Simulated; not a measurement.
# Cl6Br2SbNa3, a composed functional: a self-consistent calculation at fixed positions

Program: an electronic-structure code (development build), plane waves with its own PAW datasets. The cell is a known structure type with other elements put in, then strained and with its atoms displaced. It was generated, and needn't be a real material.

## Input

Lengths are in Å, energies in eV and positions fractional. Keys for the starting density, mixing and convergence are left out.

```yaml
crystal:
  lattice:
    - [6.491622, -0.024135, -0.123386]
    - [0.989169, 6.476393, 0.009312]
    - [0.727596, 0.144711, 7.059092]
  atoms:
    - { symbol: Cl, position: [0.712362, 0.698842, 0.444785] }
    - { symbol: Cl, position: [0.297255, 0.307737, 0.564799] }
    - { symbol: Cl, position: [0.84606, 0.233852, 0.491095] }
    - { symbol: Cl, position: [0.154492, 0.779166, 0.494266] }
    - { symbol: Br, position: [0.498461, 0.255717, 0.902496] }
    - { symbol: Br, position: [0.506822, 0.748149, 0.089322] }
    - { symbol: Sb, position: [0.00506, 0.496416, 0.498883] }
    - { symbol: Na, position: [0.667905, 0.227062, 0.15954] }
    - { symbol: Na, position: [0.334653, 0.774624, 0.838084] }
    - { symbol: Na, position: [0.997951, 0.998577, 0.996114] }
    - { symbol: Cl, position: [0.104864, 0.466927, 0.199965] }
    - { symbol: Cl, position: [0.906447, 0.528372, 0.804794] }
kpoints:
  mp_grid: { grid: [3, 3, 3], shift: [0.5, 0.5, 0.0] }
magnetization:
  spin_polarized: false
scf:
  occupations: { method: cold, width: 0.1612 }
  lower_state_search: "off"
hamiltonian:
  pseudopotentials: { kind: paw }
  xc: { exchange: r2scan, correlation: pbe }
basis:
  ecutwfc: 500
```

## Result

- Free energy: -23059.6441 eV per cell, -1921.6370 eV per atom (its zero depends on the PAW datasets)
- Energy extrapolated to zero smearing: -23059.6441 eV per cell
- Valence electrons: 98
- k-points at the start of the run: 14
- Spin: not polarised

Electrons near each atom are the smooth valence density's integral over a sphere (radii in Å: Cl 1.28, Br 1.40, Sb 1.40, Na 1.40). The spheres may overlap, only waves up to 11 Å⁻¹ are summed, and the values aren't ionic charges.

| Atom | Electrons |
|---|---|
| Cl 1 | 6.42 |
| Cl 2 | 6.44 |
| Cl 3 | 6.48 |
| Cl 4 | 6.42 |
| Br 5 | 6.27 |
| Br 6 | 6.27 |
| Sb 7 | 14.16 |
| Na 8 | 8.55 |
| Na 9 | 8.57 |
| Na 10 | 8.04 |
| Cl 11 | 6.44 |
| Cl 12 | 6.41 |

Long-wave Fourier components of the smooth valence density, as its integral over the cell times exp(-iG·r), in electrons:

| h k l | d, Å | Re | Im |
|---|---|---|---|
| 0 0 1 | 7.071 | -5.96 | 0.15 |
| 0 1 0 | 6.478 | -17.1 | -0.34 |
| 1 0 0 | 6.402 | 14.0 | -0.30 |
| 1 0 1 | 4.944 | -8.61 | 0.01 |
| 1 1 0 | 4.924 | -1.31 | 0.35 |
| 0 1 1 | 4.837 | 13.2 | 0.25 |
| 0 1 -1 | 4.718 | 23.9 | 0.14 |
| 1 0 -1 | 4.570 | -26.1 | 1.06 |
| 1 -1 0 | 4.256 | -21.2 | 0.62 |
| 1 1 1 | 4.201 | 24.3 | -0.25 |
| 1 1 -1 | 3.897 | 15.0 | 0.18 |
| 1 -1 1 | 3.706 | 12.4 | 0.40 |
| 1 -1 -1 | 3.590 | 0.76 | -0.51 |
| 0 0 2 | 3.535 | 21.7 | 1.18 |

This state isn't known to be the ground state.
